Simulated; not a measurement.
# Fe2Al4O8, PBE: a self-consistent calculation at fixed positions

Program: an electronic-structure code (development build), plane waves with its own PAW datasets. The cell matches entry 9000939 of the Crystallography Open Database, at 0.964 times its volume per atom.

## Input

Lengths are in Å, energies in eV and positions fractional. Keys for the starting density, mixing and convergence are left out.

```yaml
crystal:
  lattice:
    - [0.0, 4.02879708, 4.02879708]
    - [4.02879708, 0.0, 4.02879708]
    - [4.02879708, 4.02879708, 0.0]
  symmetry: { detect: false, time_reversal: true }
  atoms:
    - { symbol: Fe, position: [0.125, 0.125, 0.125], spin: 4.0 }
    - { symbol: Fe, position: [0.875, 0.875, 0.875], spin: 4.0 }
    - { symbol: Al, position: [0.5, 0.5, 0.5] }
    - { symbol: Al, position: [0.0, 0.5, 0.5] }
    - { symbol: Al, position: [0.5, 0.5, 0.0] }
    - { symbol: Al, position: [0.5, 0.0, 0.5] }
    - { symbol: O, position: [0.2633, 0.2633, 0.2633] }
    - { symbol: O, position: [0.2899, 0.7367, 0.7367] }
    - { symbol: O, position: [0.2633, 0.2633, 0.7101] }
    - { symbol: O, position: [0.7367, 0.2899, 0.7367] }
    - { symbol: O, position: [0.7101, 0.2633, 0.2633] }
    - { symbol: O, position: [0.7367, 0.7367, 0.7367] }
    - { symbol: O, position: [0.2633, 0.7101, 0.2633] }
    - { symbol: O, position: [0.7367, 0.7367, 0.2899] }
kpoints:
  mp_grid: { grid: [4, 4, 4], shift: [0.0, 0.0, 0.0] }
magnetization:
  spin_polarized: true
scf:
  occupations: { method: fermi_dirac }
  lower_state_search: standard
hamiltonian:
  pseudopotentials: { kind: paw }
  xc: pbe
basis:
  ecutwfc: 420
```

## Result

- Free energy: -15663.8139 eV per cell, -1118.8439 eV per atom (its zero depends on the PAW datasets)
- Energy extrapolated to zero smearing: -15663.6865 eV per cell
- Valence electrons: 92
- k-points at the start of the run: 36
- Spin: collinear
- Total spin moment of the cell: about 0.0 μB

Electrons near each atom are the smooth valence density's integral over a sphere (radii in Å: Fe 1.40, Al 1.40, O 0.95). The spheres may overlap, only waves up to 11 Å⁻¹ are summed, and the values aren't ionic charges. The spin moments are the program's own, from other spheres that don't overlap.

| Atom | Electrons | Spin moment, μB |
|---|---|---|
| Fe 1 | 16.07 | 3.07 |
| Fe 2 | 16.07 | -3.07 |
| Al 3 | 3.87 | 0.00 |
| Al 4 | 3.87 | 0.00 |
| Al 5 | 3.87 | 0.00 |
| Al 6 | 3.87 | 0.00 |
| O 7 | 5.89 | 0.07 |
| O 8 | 5.89 | -0.07 |
| O 9 | 5.89 | 0.07 |
| O 10 | 5.89 | -0.07 |
| O 11 | 5.89 | 0.07 |
| O 12 | 5.89 | -0.07 |
| O 13 | 5.89 | 0.07 |
| O 14 | 5.89 | -0.07 |

Long-wave Fourier components of the smooth valence density, as its integral over the cell times exp(-iG·r), in electrons:

| h k l | d, Å | Re | Im |
|---|---|---|---|
| 0 0 1 | 4.652 | 10.9 | 0.00 |
| 0 1 0 | 4.652 | 10.9 | 0.00 |
| 1 0 0 | 4.652 | 10.9 | 0.00 |
| 1 1 1 | 4.652 | -10.9 | 0.00 |
| 0 1 -1 | 2.849 | 23.1 | 0.00 |
| 1 0 -1 | 2.849 | 23.1 | 0.00 |
| 1 1 2 | 2.849 | -23.1 | 0.00 |
| 1 -1 0 | 2.849 | 23.1 | 0.00 |
| 1 2 1 | 2.849 | -23.1 | 0.00 |
| 2 1 1 | 2.849 | -23.1 | 0.00 |
| 0 1 2 | 2.429 | -13.0 | 0.00 |
| 0 2 1 | 2.429 | -13.0 | 0.00 |
| 1 0 2 | 2.429 | -13.0 | 0.00 |
| 1 1 -1 | 2.429 | 13.0 | 0.00 |

This state isn't known to be the ground state.
